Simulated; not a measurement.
# Li4Se8Ga4, PBE: a self-consistent calculation at fixed positions

Program: an electronic-structure code (development build), plane waves with its own PAW datasets. The cell is strained, with displaced atoms. It was generated, and needn't be a real material.

## Input

Lengths are in Å, energies in eV and positions fractional. Keys for the starting density, mixing and convergence are left out.

```yaml
crystal:
  lattice:
    - [6.789522, 0.024311, -0.071332]
    - [0.029311, 8.221101, -0.023624]
    - [-0.068232, -0.018743, 6.446643]
  atoms:
    - { symbol: Li, position: [0.411742, 0.873372, 0.119318] }
    - { symbol: Li, position: [0.581014, 0.121695, 0.628837] }
    - { symbol: Li, position: [0.094109, 0.376759, 0.619813] }
    - { symbol: Li, position: [0.90804, 0.620759, 0.119235] }
    - { symbol: Se, position: [0.908829, 0.636272, 0.511448] }
    - { symbol: Se, position: [0.090002, 0.363371, 0.001501] }
    - { symbol: Se, position: [0.590703, 0.138216, 0.00855] }
    - { symbol: Se, position: [0.408549, 0.867289, 0.511074] }
    - { symbol: Se, position: [0.070346, 0.881017, 0.993501] }
    - { symbol: Se, position: [0.930841, 0.116671, 0.483083] }
    - { symbol: Se, position: [0.436914, 0.379608, 0.498512] }
    - { symbol: Se, position: [0.565686, 0.619257, 0.992253] }
    - { symbol: Ga, position: [0.06984, 0.880133, 0.616157] }
    - { symbol: Ga, position: [0.922272, 0.12439, 0.129071] }
    - { symbol: Ga, position: [0.431, 0.374452, 0.127696] }
    - { symbol: Ga, position: [0.576154, 0.627651, 0.624767] }
kpoints:
  mp_grid: { grid: [3, 3, 3], shift: [0.5, 0.0, 0.5] }
magnetization:
  spin_polarized: false
scf:
  occupations: { method: fermi_dirac }
  lower_state_search: "off"
hamiltonian:
  pseudopotentials: { kind: paw }
  xc: pbe
basis:
  ecutwfc: 420
```

## Result

- Free energy: -59717.6320 eV per cell, -3732.3520 eV per atom (its zero depends on the PAW datasets)
- Energy extrapolated to zero smearing: -59717.6320 eV per cell
- Valence electrons: 192
- k-points at the start of the run: 14
- Spin: not polarised

Electrons near each atom are the smooth valence density's integral over a sphere (radii in Å: Li 1.40, Se 1.40, Ga 1.40). The spheres may overlap, only waves up to 11 Å⁻¹ are summed, and the values aren't ionic charges.

| Atom | Electrons |
|---|---|
| Li 1 | 2.86 |
| Li 2 | 2.87 |
| Li 3 | 2.85 |
| Li 4 | 2.84 |
| Se 5 | 15.13 |
| Se 6 | 15.11 |
| Se 7 | 15.17 |
| Se 8 | 15.13 |
| Se 9 | 15.13 |
| Se 10 | 15.23 |
| Se 11 | 15.15 |
| Se 12 | 15.16 |
| Ga 13 | 12.22 |
| Ga 14 | 12.27 |
| Ga 15 | 12.20 |
| Ga 16 | 12.21 |

Long-wave Fourier components of the smooth valence density, as the integral over the cell of the density times exp(-iG·r), in electrons:

| h k l | d, Å | Re | Im |
|---|---|---|---|
| 0 1 0 | 8.221 | 0.81 | -0.38 |
| 1 0 0 | 6.788 | -0.57 | 1.01 |
| 0 0 1 | 6.446 | -0.54 | 0.05 |
| 1 1 0 | 5.253 | 29.4 | -0.06 |
| 1 -1 0 | 5.216 | 28.8 | -1.03 |
| 0 1 -1 | 5.086 | 20.4 | -20.0 |
| 0 1 1 | 5.058 | -22.4 | -23.0 |
| 1 0 -1 | 4.724 | -1.48 | 0.68 |
| 1 0 1 | 4.626 | 0.30 | -1.31 |
| 1 1 -1 | 4.112 | -8.51 | 11.7 |
| 0 2 0 | 4.110 | -2.55 | 0.14 |
| 1 -1 -1 | 4.080 | -9.84 | 10.1 |
| 1 1 1 | 4.033 | 8.92 | 6.37 |
| 1 -1 1 | 4.030 | 7.47 | 10.2 |

This state isn't known to be the ground state.
